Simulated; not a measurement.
# NaCuS2Fe2O2, PBE +U: a self-consistent calculation at fixed positions

Program: an electronic-structure code (development build), plane waves with its own PAW datasets. The cell is a crystal's, with a point defect. It was generated, and needn't be a real material.

## Input

Lengths are in Å, energies in eV and positions fractional. Keys for the starting density, mixing and convergence are left out.

```yaml
crystal:
  lattice:
    - [3.969244, 0.011259, -0.159712]
    - [0.011259, 3.883159, -0.03837]
    - [-0.361264, -0.086791, 8.763637]
  atoms:
    - { symbol: Na, position: [0.799064, 0.284776, 0.479843] }
    - { symbol: Cu, position: [0.264445, 0.778681, 0.500607], spin: 1, spin_axis: [1.0, 0.0, 0.0] }
    - { symbol: S, position: [0.257229, 0.295686, 0.33611] }
    - { symbol: S, position: [0.707527, 0.719435, 0.667602] }
    - { symbol: Fe, position: [0.254575, 0.740606, 0.006976], spin: 4, spin_axis: [-0.5, 0.86602, 0.0] }
    - { symbol: Fe, position: [0.745775, 0.227805, 0.995444], spin: 4, spin_axis: [-0.49999, -0.86603, 0.0] }
    - { symbol: O, position: [0.215805, 0.253071, 0.923695] }
    - { symbol: O, position: [0.76294, 0.710488, 0.060694] }
kpoints:
  mp_grid: { grid: [5, 5, 2], shift: [0.0, 0.5, 0.5] }
magnetization:
  noncollinear: true
  spin_orbit: false
scf:
  occupations: { method: fermi_dirac }
hamiltonian:
  pseudopotentials: { kind: paw }
  xc: pbe
  hubbard:
    projectors: all-electron-ortho-atomic
    sites:
      - { species: Cu, l: d, u_eff: 4.52 }
      - { species: Fe, l: d, u_eff: 6.6 }
total_charge: -1
basis:
  ecutwfc: 420
```

## Result

- Free energy: -19998.3441 eV per cell, -2499.7930 eV per atom (its zero depends on the PAW datasets)
- Energy extrapolated to zero smearing: -19998.2791 eV per cell
- Valence electrons: 85
- k-points at the start of the run: 50
- Spin: spinor wavefunctions
- Total spin moment of the cell: about (0.0, 0.0, 0.0) μB

Electrons near each atom are the smooth valence density's integral over a sphere (radii in Å: Na 1.40, Cu 1.40, S 1.32, Fe 1.40, O 0.95). The spheres may overlap, only waves up to 11 Å⁻¹ are summed, and the values aren't ionic charges. The spin moments are the program's own, under a smooth weight round each atom that overlaps its neighbours', so an atom can show some of a neighbour's spin and they needn't add up to the total.

| Atom | Electrons | Spin moment (x, y, z), μB |
|---|---|---|
| Na 1 | 8.91 | 0.00, 0.00, 0.00 |
| Cu 2 | 18.70 | 0.00, 0.00, 0.00 |
| S 3 | 5.41 | 0.00, 0.00, 0.00 |
| S 4 | 5.31 | 0.00, 0.00, 0.00 |
| Fe 5 | 15.49 | -0.01, 3.46, 0.00 |
| Fe 6 | 15.54 | 0.01, -3.46, 0.00 |
| O 7 | 5.71 | 0.00, 0.00, 0.00 |
| O 8 | 5.76 | 0.00, -0.03, 0.00 |

Eigenvalues of the Hubbard occupation matrices (spin and orbital together):

- Cu 2 3d: 0.96 0.96 0.97 0.97 0.99 0.99 0.99 0.99 0.99 0.99
- Fe 5 3d: 0.04 0.04 0.06 0.14 0.98 0.99 0.99 0.99 1.00 1.00
- Fe 6 3d: 0.04 0.04 0.05 0.14 0.98 0.99 0.99 0.99 1.00 1.00

Long-wave Fourier components of the smooth valence density, as its integral over the cell times exp(-iG·r), in electrons:

| h k l | d, Å | Re | Im |
|---|---|---|---|
| 0 0 1 | 8.741 | 8.52 | -0.64 |
| 0 0 2 | 4.370 | 52.9 | 2.18 |
| 1 0 0 | 3.959 | 0.40 | -9.07 |
| 0 1 0 | 3.883 | -0.87 | 8.56 |
| 1 0 -1 | 3.722 | 2.33 | 10.0 |
| 0 1 -1 | 3.574 | 1.02 | -9.25 |
| 0 1 1 | 3.523 | -2.28 | -7.26 |
| 1 0 1 | 3.501 | -1.07 | 8.59 |
| 1 0 -2 | 3.061 | -6.97 | -9.36 |
| 0 1 -2 | 2.931 | -12.5 | 8.27 |
| 0 0 3 | 2.914 | 8.86 | -2.60 |
| 0 1 2 | 2.875 | 15.8 | 8.65 |
| 1 0 2 | 2.822 | 8.47 | -6.02 |
| 1 1 0 | 2.778 | 28.0 | -6.71 |

This state isn't known to be the ground state.
